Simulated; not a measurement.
# DyBrBi2C4, PBE: a self-consistent calculation at fixed positions

Program: an electronic-structure code (development build), plane waves with its own PAW datasets. The cell is a known structure type with other elements put in, then strained and with its atoms displaced. It was generated, and needn't be a real material.

## Input

Lengths are in Å, energies in eV and positions fractional. Keys for the starting density, mixing and convergence are left out.

```yaml
crystal:
  lattice:
    - [3.813829, -0.003344, -0.006042]
    - [-0.003344, 3.793686, -0.006067]
    - [-0.014267, -0.014326, 8.995563]
  atoms:
    - { symbol: Dy, position: [0.01059, 0.020317, 0.963186] }
    - { symbol: Br, position: [0.95137, 0.993787, 0.501807] }
    - { symbol: Bi, position: [0.46639, 0.47701, 0.73785] }
    - { symbol: Bi, position: [0.552818, 0.464878, 0.304466] }
    - { symbol: C, position: [0.563893, 0.002023, 0.835239] }
    - { symbol: C, position: [0.086044, 0.499804, 0.84854] }
    - { symbol: C, position: [0.512812, 0.030166, 0.172976] }
    - { symbol: C, position: [0.042416, 0.484415, 0.151413] }
kpoints:
  mp_grid: { grid: [5, 5, 2], shift: [0.5, 0.0, 0.5] }
magnetization:
  spin_polarized: false
scf:
  occupations: { method: fermi_dirac }
  lower_state_search: "off"
hamiltonian:
  pseudopotentials: { kind: paw }
  xc: pbe
basis:
  ecutwfc: 420
```

## Result

- Free energy: -39165.5045 eV per cell, -4895.6881 eV per atom (its zero depends on the PAW datasets)
- Energy extrapolated to zero smearing: -39165.2480 eV per cell
- Valence electrons: 73
- k-points at the start of the run: 25
- Spin: not polarised

Electrons near each atom are the smooth valence density's integral over a sphere (radii in Å: Dy 1.40, Br 1.40, Bi 1.40, C 1.06). The spheres may overlap, only waves up to 11 Å⁻¹ are summed, and the values aren't ionic charges.

| Atom | Electrons |
|---|---|
| Dy 1 | 18.53 |
| Br 2 | 6.12 |
| Bi 3 | 13.61 |
| Bi 4 | 13.04 |
| C 5 | 3.92 |
| C 6 | 4.20 |
| C 7 | 3.52 |
| C 8 | 3.40 |

Long-wave Fourier components of the smooth valence density, as its integral over the cell times exp(-iG·r), in electrons:

| h k l | d, Å | Re | Im |
|---|---|---|---|
| 0 0 1 | 8.995 | 14.3 | 5.06 |
| 0 0 2 | 4.498 | -5.51 | 12.5 |
| 1 0 0 | 3.814 | -0.39 | 0.53 |
| 0 1 0 | 3.794 | -0.45 | -6.04 |
| 1 0 -1 | 3.515 | 9.39 | -6.03 |
| 1 0 1 | 3.507 | 18.8 | -0.93 |
| 0 1 -1 | 3.499 | 13.8 | -4.10 |
| 0 1 1 | 3.491 | 12.3 | 1.00 |
| 0 0 3 | 2.998 | 6.22 | 5.04 |
| 1 0 -2 | 2.913 | 28.9 | -2.21 |
| 0 1 -2 | 2.905 | 24.9 | -0.66 |
| 1 0 2 | 2.904 | 25.9 | 1.72 |
| 0 1 2 | 2.895 | 26.9 | 3.37 |
| 1 -1 0 | 2.692 | 18.9 | 0.60 |

This state isn't known to be the ground state.
